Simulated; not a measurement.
# F6K2Rh, r2SCANh: a self-consistent calculation at fixed positions

Program: an electronic-structure code (development build), plane waves with its own PAW datasets. The cell is a known structure type with other elements put in, at an estimated volume. It was generated, and needn't be a real material.

## Input

Lengths are in Å, energies in eV and positions fractional. Keys for the starting density, mixing and convergence are left out.

```yaml
crystal:
  lattice:
    - [5.748408, 0.0, 0.0]
    - [-2.874204, 4.97827, 0.0]
    - [0.0, 0.0, 4.61815]
  atoms:
    - { symbol: F, position: [0.1626, 0.8374, 0.226] }
    - { symbol: F, position: [0.1626, 0.3252, 0.226] }
    - { symbol: F, position: [0.6748, 0.8374, 0.226] }
    - { symbol: F, position: [0.8374, 0.1626, 0.774] }
    - { symbol: F, position: [0.3252, 0.1626, 0.774] }
    - { symbol: F, position: [0.8374, 0.6748, 0.774] }
    - { symbol: K, position: [0.3333, 0.6667, 0.7088] }
    - { symbol: K, position: [0.6667, 0.3333, 0.2912] }
    - { symbol: Rh, position: [0.0, 0.0, 0.0] }
kpoints:
  mp_grid: { grid: [2, 2, 3], shift: [0, 0, 0] }
magnetization:
  spin_polarized: false
scf:
  occupations: { method: fermi_dirac, width: 0.092 }
hamiltonian:
  pseudopotentials: { kind: paw }
  xc: r2scanh
basis:
  ecutwfc: 500
```

## Result

The hybrid ran on the mesh above. Its free energy and density were then corrected to a 4×4×4 mesh, by adding the change that an r2SCAN run showed between the two meshes.

- Free energy: -14361.1305 eV per cell, -1595.6812 eV per atom (its zero depends on the PAW datasets)
- Valence electrons: 77
- k-points at the start of the run: 6
- Spin: not polarised

Electrons near each atom are the smooth valence density's integral over a sphere (radii in Å: F 0.96, K 1.40, Rh 1.40). The spheres may overlap, only waves up to 11 Å⁻¹ are summed, and the values aren't ionic charges.

| Atom | Electrons |
|---|---|
| F 1 | 6.73 |
| F 2 | 6.73 |
| F 3 | 6.73 |
| F 4 | 6.73 |
| F 5 | 6.73 |
| F 6 | 6.73 |
| K 7 | 7.81 |
| K 8 | 7.81 |
| Rh 9 | 16.89 |

Long-wave Fourier components of the smooth valence density, as its integral over the cell times exp(-iG·r), in electrons:

| h k l | d, Å | Re | Im |
|---|---|---|---|
| 1 0 0 | 4.978 | 14.4 | 0.00 |
| 0 1 0 | 4.978 | 14.4 | 0.00 |
| 1 -1 0 | 4.978 | 14.4 | 0.00 |
| 0 0 1 | 4.618 | 15.7 | 0.00 |
| 0 1 1 | 3.386 | 13.8 | 0.00 |
| 0 1 -1 | 3.386 | 13.7 | 0.00 |
| 1 0 1 | 3.386 | 13.7 | 0.00 |
| 1 0 -1 | 3.386 | 13.8 | 0.00 |
| 1 -1 1 | 3.386 | 13.8 | 0.00 |
| 1 -1 -1 | 3.386 | 13.7 | 0.00 |
| 1 1 0 | 2.874 | 9.00 | 0.00 |
| 1 -2 0 | 2.874 | 9.00 | 0.00 |
| 2 -1 0 | 2.874 | 9.00 | 0.00 |
| 2 0 0 | 2.489 | -9.99 | 0.00 |

This state isn't known to be the ground state.
